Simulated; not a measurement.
# Ti2P2, PBE +U: a self-consistent calculation at fixed positions

Program: an electronic-structure code (development build), plane waves with its own PAW datasets. The cell is a known structure type with other elements put in, at an estimated volume. It was generated, and needn't be a real material.

## Input

Lengths are in Å, energies in eV and positions fractional. Keys for the starting density, mixing and convergence are left out.

```yaml
crystal:
  lattice:
    - [5.20698945, 2.60349472, 2.60349472]
    - [2.60349472, 5.20698945, 2.60349472]
    - [2.60349472, 2.60349472, 5.20698945]
  atoms:
    - { symbol: Ti, position: [0.0, 0.0, 0.0], spin: 1.0 }
    - { symbol: Ti, position: [0.5, 0.5, 0.5], spin: 1.0 }
    - { symbol: P, position: [0.25, 0.25, 0.25] }
    - { symbol: P, position: [0.75, 0.75, 0.75] }
kpoints:
  mp_grid: { grid: [6, 6, 6], shift: [0.0, 0.0, 0.0] }
magnetization:
  spin_polarized: true
scf:
  occupations: { method: fermi_dirac, width: 0.0496 }
  lower_state_search: full
hamiltonian:
  pseudopotentials: { kind: paw }
  xc: pbe
  hubbard:
    projectors: all-electron-ortho-atomic
    sites: [{ species: Ti, l: d, u_eff: 6.21 }]
basis:
  ecutwfc: 420
```

## Result

- Free energy: -6505.2918 eV per cell, -1626.3230 eV per atom (its zero depends on the PAW datasets)
- Energy extrapolated to zero smearing: -6505.2909 eV per cell
- Valence electrons: 34
- k-points at the start of the run: 112 (the crystal's symmetry wasn't imposed)
- Spin: collinear
- Total spin moment of the cell: about 0.0 μB

Electrons near each atom are the smooth valence density's integral over a sphere (radii in Å: Ti 1.40, P 1.39). The spheres may overlap, only waves up to 11 Å⁻¹ are summed, and the values aren't ionic charges. The spin moments are the program's own, from other spheres that don't overlap.

| Atom | Electrons | Spin moment, μB |
|---|---|---|
| Ti 1 | 10.70 | -1.05 |
| Ti 2 | 10.70 | 1.04 |
| P 3 | 4.82 | 0.01 |
| P 4 | 4.82 | 0.01 |

Long-wave Fourier components of the smooth valence density, as the integral over the cell of the density times exp(-iG·r), in electrons:

| h k l | d, Å | Re | Im |
|---|---|---|---|
| 0 0 1 | 3.140 | -0.07 | 0.00 |
| 0 1 0 | 3.140 | -0.08 | 0.00 |
| 0 1 1 | 3.006 | 10.6 | 0.00 |
| 1 0 1 | 3.006 | 10.7 | 0.00 |
| 1 1 0 | 3.006 | 10.7 | 0.00 |
| 2 2 2 | 3.006 | 10.7 | 0.00 |
| 1 1 2 | 2.603 | 15.3 | 0.00 |
| 1 2 1 | 2.603 | 15.4 | 0.00 |
| 2 1 1 | 2.603 | 15.3 | 0.00 |
| 1 2 2 | 2.389 | 0.06 | 0.00 |
| 2 2 1 | 2.389 | 0.14 | 0.00 |
| 2 2 3 | 2.004 | -0.08 | 0.00 |
| 2 3 2 | 2.004 | 0.11 | 0.00 |
| 3 2 2 | 2.004 | 0.21 | 0.00 |

This state isn't known to be the ground state.
